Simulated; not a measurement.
# Sm2Sn6, PBE +U: a self-consistent calculation at fixed positions

Program: an electronic-structure code (development build), plane waves with its own PAW datasets. The cell matches entry 1541118 of the Crystallography Open Database, at 1.030 times its volume per atom.

## Input

Lengths are in Å, energies in eV and positions fractional. Keys for the starting density, mixing and convergence are left out.

```yaml
crystal:
  lattice:
    - [4.72401199, 4.72401199, 0.0]
    - [0.0, 4.72401199, 4.72401199]
    - [4.72401199, 0.0, 4.72401199]
  atoms:
    - { symbol: Sm, position: [0.0, 0.0, 0.0], spin: 5.0 }
    - { symbol: Sm, position: [0.5, 0.5, 0.5], spin: -5.0 }
    - { symbol: Sn, position: [0.0, 0.5, 0.0], spin: 0.0 }
    - { symbol: Sn, position: [0.5, 0.0, 0.5], spin: 0.0 }
    - { symbol: Sn, position: [0.0, 0.0, 0.5], spin: 0.0 }
    - { symbol: Sn, position: [0.5, 0.5, 0.0], spin: 0.0 }
    - { symbol: Sn, position: [0.0, 0.5, 0.5], spin: 0.0 }
    - { symbol: Sn, position: [0.5, 0.0, 0.0], spin: 0.0 }
kpoints:
  mp_grid: { grid: [4, 4, 4], shift: [0.0, 0.0, 0.0] }
magnetization:
  spin_polarized: true
scf:
  occupations: { method: fermi_dirac, width: 0.0945 }
hamiltonian:
  pseudopotentials: { kind: paw }
  xc: pbe
  hubbard:
    projectors: all-electron-ortho-atomic
    sites: [{ species: Sm, l: f, u_eff: 6.69 }]
basis:
  ecutwfc: 420
```

## Result

- Free energy: -52636.7335 eV per cell, -6579.5917 eV per atom (its zero depends on the PAW datasets)
- Energy extrapolated to zero smearing: -52636.6791 eV per cell
- Valence electrons: 116
- k-points at the start of the run: 36 (the crystal's symmetry wasn't imposed)
- Spin: collinear
- Total spin moment of the cell: about 0.0 μB

Electrons near each atom are the smooth valence density's integral over a sphere (radii in Å: Sm 1.40, Sn 1.40). The spheres may overlap, only waves up to 11 Å⁻¹ are summed, and the values aren't ionic charges. The spin moments are the program's own, from other spheres that don't overlap.

| Atom | Electrons | Spin moment, μB |
|---|---|---|
| Sm 1 | 13.92 | 5.91 |
| Sm 2 | 13.92 | -5.91 |
| Sn 3 | 12.21 | 0.00 |
| Sn 4 | 12.21 | 0.00 |
| Sn 5 | 12.21 | 0.00 |
| Sn 6 | 12.21 | 0.00 |
| Sn 7 | 12.21 | 0.00 |
| Sn 8 | 12.21 | 0.00 |

Long-wave Fourier components of the smooth valence density, as its integral over the cell times exp(-iG·r), in electrons:

| h k l | d, Å | Re | Im |
|---|---|---|---|
| 0 1 1 | 4.724 | 2.47 | 0.00 |
| 1 0 1 | 4.724 | 2.47 | 0.00 |
| 1 1 0 | 4.724 | 2.47 | 0.00 |
| 0 1 -1 | 3.340 | 1.57 | 0.00 |
| 1 0 -1 | 3.340 | 1.57 | 0.00 |
| 1 1 2 | 3.340 | 1.57 | 0.00 |
| 1 2 1 | 3.340 | 1.57 | 0.00 |
| 1 -1 0 | 3.340 | 1.57 | 0.00 |
| 2 1 1 | 3.340 | 1.57 | 0.00 |
| 2 0 0 | 2.727 | 60.7 | 0.00 |
| 2 2 2 | 2.727 | 60.7 | 0.00 |
| 0 0 2 | 2.727 | 60.7 | 0.00 |
| 0 2 0 | 2.727 | 60.7 | 0.00 |
| 0 2 2 | 2.362 | 51.8 | 0.00 |

This state isn't known to be the ground state. An open f shell has many self-consistent states, and a run often ends in a higher one.
